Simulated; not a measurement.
# Sb2Ho10Ni4, a composed functional: a self-consistent calculation at fixed positions

Program: an electronic-structure code (development build), plane waves with its own PAW datasets. The cell matches entry 1521634 of the Crystallography Open Database, at 0.992 times its volume per atom.

## Input

Lengths are in Å, energies in eV and positions fractional. Keys for the starting density, mixing and convergence are left out.

```yaml
crystal:
  lattice:
    - [0.0, 7.560097, 0.0]
    - [7.560097, 0.0, 0.0]
    - [3.780048, 3.780048, -6.626368]
  atoms:
    - { symbol: Sb, position: [0.25, 0.25, 0.5] }
    - { symbol: Sb, position: [0.75, 0.75, 0.5] }
    - { symbol: Ho, position: [0.7967, 0.2967, 0.7224] }
    - { symbol: Ho, position: [0.2967, 0.4809, 0.7224] }
    - { symbol: Ho, position: [0.4809, 0.9809, 0.7224] }
    - { symbol: Ho, position: [0.9809, 0.7967, 0.7224] }
    - { symbol: Ho, position: [0.7033, 0.5191, 0.2776] }
    - { symbol: Ho, position: [0.2033, 0.7033, 0.2776] }
    - { symbol: Ho, position: [0.0191, 0.2033, 0.2776] }
    - { symbol: Ho, position: [0.5191, 0.0191, 0.2776] }
    - { symbol: Ni, position: [0.8675, 0.3675, 0.0] }
    - { symbol: Ni, position: [0.3675, 0.1325, 0.0] }
    - { symbol: Ni, position: [0.1325, 0.6325, 0.0] }
    - { symbol: Ni, position: [0.6325, 0.8675, 0.0] }
    - { symbol: Ho, position: [0.0, 0.0, 0.0] }
    - { symbol: Ho, position: [0.5, 0.5, 0.0] }
kpoints:
  mp_grid: { grid: [3, 3, 3], shift: [0.0, 0.0, 0.0] }
magnetization:
  spin_polarized: false
scf:
  occupations: { method: methfessel_paxton, width: 0.0688 }
  lower_state_search: "off"
hamiltonian:
  pseudopotentials: { kind: paw }
  xc:
    exchange: { pbe: { weight: 1.0, kappa: 0.782, mu: 0.1324 } }
    correlation: lda
basis:
  ecutwfc: 420
```

## Result

- Free energy: -149090.7738 eV per cell, -9318.1734 eV per atom (its zero depends on the PAW datasets)
- Energy extrapolated to zero smearing: -149090.7429 eV per cell
- Valence electrons: 312
- k-points at the start of the run: 6
- Spin: not polarised

Electrons near each atom are the smooth valence density's integral over a sphere (radii in Å: Sb 1.40, Ho 1.40, Ni 1.38). The spheres may overlap, only waves up to 11 Å⁻¹ are summed, and the values aren't ionic charges.

| Atom | Electrons |
|---|---|
| Sb 1 | 13.35 |
| Sb 2 | 13.35 |
| Ho 3 | 19.02 |
| Ho 4 | 19.02 |
| Ho 5 | 19.02 |
| Ho 6 | 19.02 |
| Ho 7 | 19.02 |
| Ho 8 | 19.02 |
| Ho 9 | 19.02 |
| Ho 10 | 19.02 |
| Ni 11 | 17.60 |
| Ni 12 | 17.60 |
| Ni 13 | 17.60 |
| Ni 14 | 17.60 |
| Ho 15 | 19.09 |
| Ho 16 | 19.09 |

Long-wave Fourier components of the smooth valence density, as its integral over the cell times exp(-iG·r), in electrons:

| h k l | d, Å | Re | Im |
|---|---|---|---|
| 0 0 1 | 6.626 | 53.1 | 0.00 |
| 1 1 1 | 5.346 | -11.8 | 0.00 |
| 1 -1 0 | 5.346 | -11.8 | 0.00 |
| 1 1 0 | 4.161 | -11.2 | 0.00 |
| 1 1 2 | 4.161 | -11.2 | 0.00 |
| 1 -1 1 | 4.161 | -11.2 | 0.00 |
| 1 -1 -1 | 4.161 | -11.2 | 0.00 |
| 0 2 1 | 3.780 | -3.44 | 0.00 |
| 2 0 1 | 3.780 | -3.44 | 0.00 |
| 0 0 2 | 3.313 | -3.50 | 0.00 |
| 0 2 0 | 3.283 | 12.1 | 0.00 |
| 2 0 2 | 3.283 | 12.1 | 0.00 |
| 0 2 2 | 3.283 | 12.1 | 0.00 |
| 2 0 0 | 3.283 | 12.1 | 0.00 |

This state isn't known to be the ground state.
